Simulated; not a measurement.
# Cu6S8P2, a composed functional: a self-consistent calculation at fixed positions

Program: an electronic-structure code (development build), plane waves with its own PAW datasets. The cell is strained, with displaced atoms. It was generated, and needn't be a real material.

## Input

Lengths are in Å, energies in eV and positions fractional. Keys for the starting density, mixing and convergence are left out.

```yaml
crystal:
  lattice:
    - [6.400367, 0.025503, -0.088341]
    - [0.029332, 7.360293, -0.041232]
    - [-0.084512, -0.034295, 6.152914]
  atoms:
    - { symbol: Cu, position: [0.144673, 0.012964, 0.516785] }
    - { symbol: Cu, position: [0.79387, 0.477763, 0.010788] }
    - { symbol: S, position: [0.311858, 0.244329, 0.396996] }
    - { symbol: S, position: [0.621368, 0.232189, 0.866994] }
    - { symbol: S, position: [0.675531, 0.709224, 0.844163] }
    - { symbol: S, position: [0.370825, 0.748091, 0.358369] }
    - { symbol: P, position: [0.84821, 0.967658, 0.977666] }
    - { symbol: P, position: [0.153587, 0.516048, 0.515145] }
    - { symbol: Cu, position: [0.355823, 0.264179, 0.956525] }
    - { symbol: Cu, position: [0.666839, 0.264594, 0.503753] }
    - { symbol: Cu, position: [0.654404, 0.778597, 0.427773] }
    - { symbol: Cu, position: [0.324286, 0.776559, 0.943181] }
    - { symbol: S, position: [0.828715, 0.978215, 0.386844] }
    - { symbol: S, position: [0.164349, 0.512668, 0.88592] }
    - { symbol: S, position: [0.147567, 0.995023, 0.848395] }
    - { symbol: S, position: [0.847833, 0.562343, 0.346634] }
kpoints:
  mp_grid: { grid: [3, 3, 3], shift: [0.5, 0.5, 0.0] }
magnetization:
  spin_polarized: false
scf:
  occupations: { method: fermi_dirac }
  lower_state_search: "off"
hamiltonian:
  pseudopotentials: { kind: paw }
  xc: { exchange: r2scan, correlation: pbesol }
basis:
  ecutwfc: 500
```

## Result

- Free energy: -48606.0796 eV per cell, -3037.8800 eV per atom (its zero depends on the PAW datasets)
- Energy extrapolated to zero smearing: -48606.0288 eV per cell
- Valence electrons: 172
- k-points at the start of the run: 14
- Spin: not polarised

Electrons near each atom are the smooth valence density's integral over a sphere (radii in Å: Cu 1.40, S 1.32, P 1.39). The spheres may overlap, only waves up to 11 Å⁻¹ are summed, and the values aren't ionic charges.

| Atom | Electrons |
|---|---|
| Cu 1 | 19.11 |
| Cu 2 | 18.91 |
| S 3 | 5.39 |
| S 4 | 6.01 |
| S 5 | 5.44 |
| S 6 | 5.76 |
| P 7 | 4.44 |
| P 8 | 4.45 |
| Cu 9 | 19.22 |
| Cu 10 | 18.43 |
| Cu 11 | 20.05 |
| Cu 12 | 18.90 |
| S 13 | 5.86 |
| S 14 | 5.47 |
| S 15 | 5.91 |
| S 16 | 5.64 |

Long-wave Fourier components of the smooth valence density, as the integral over the cell of the density times exp(-iG·r), in electrons:

| h k l | d, Å | Re | Im |
|---|---|---|---|
| 0 1 0 | 7.360 | 2.78 | 0.00 |
| 1 0 0 | 6.398 | -18.1 | 3.14 |
| 0 0 1 | 6.151 | -0.91 | 6.05 |
| 1 1 0 | 4.847 | 5.17 | -22.1 |
| 1 -1 0 | 4.810 | 4.39 | -26.8 |
| 0 1 -1 | 4.745 | -37.5 | -3.02 |
| 0 1 1 | 4.694 | -21.2 | 2.61 |
| 1 0 -1 | 4.496 | -22.7 | -19.0 |
| 1 0 1 | 4.375 | 11.4 | -20.5 |
| 1 1 -1 | 3.860 | -3.99 | -12.0 |
| 1 -1 -1 | 3.814 | -22.1 | -4.27 |
| 1 -1 1 | 3.765 | -7.43 | -13.9 |
| 1 1 1 | 3.756 | -10.7 | 9.77 |
| 0 2 0 | 3.680 | -26.3 | 14.0 |

This state isn't known to be the ground state.
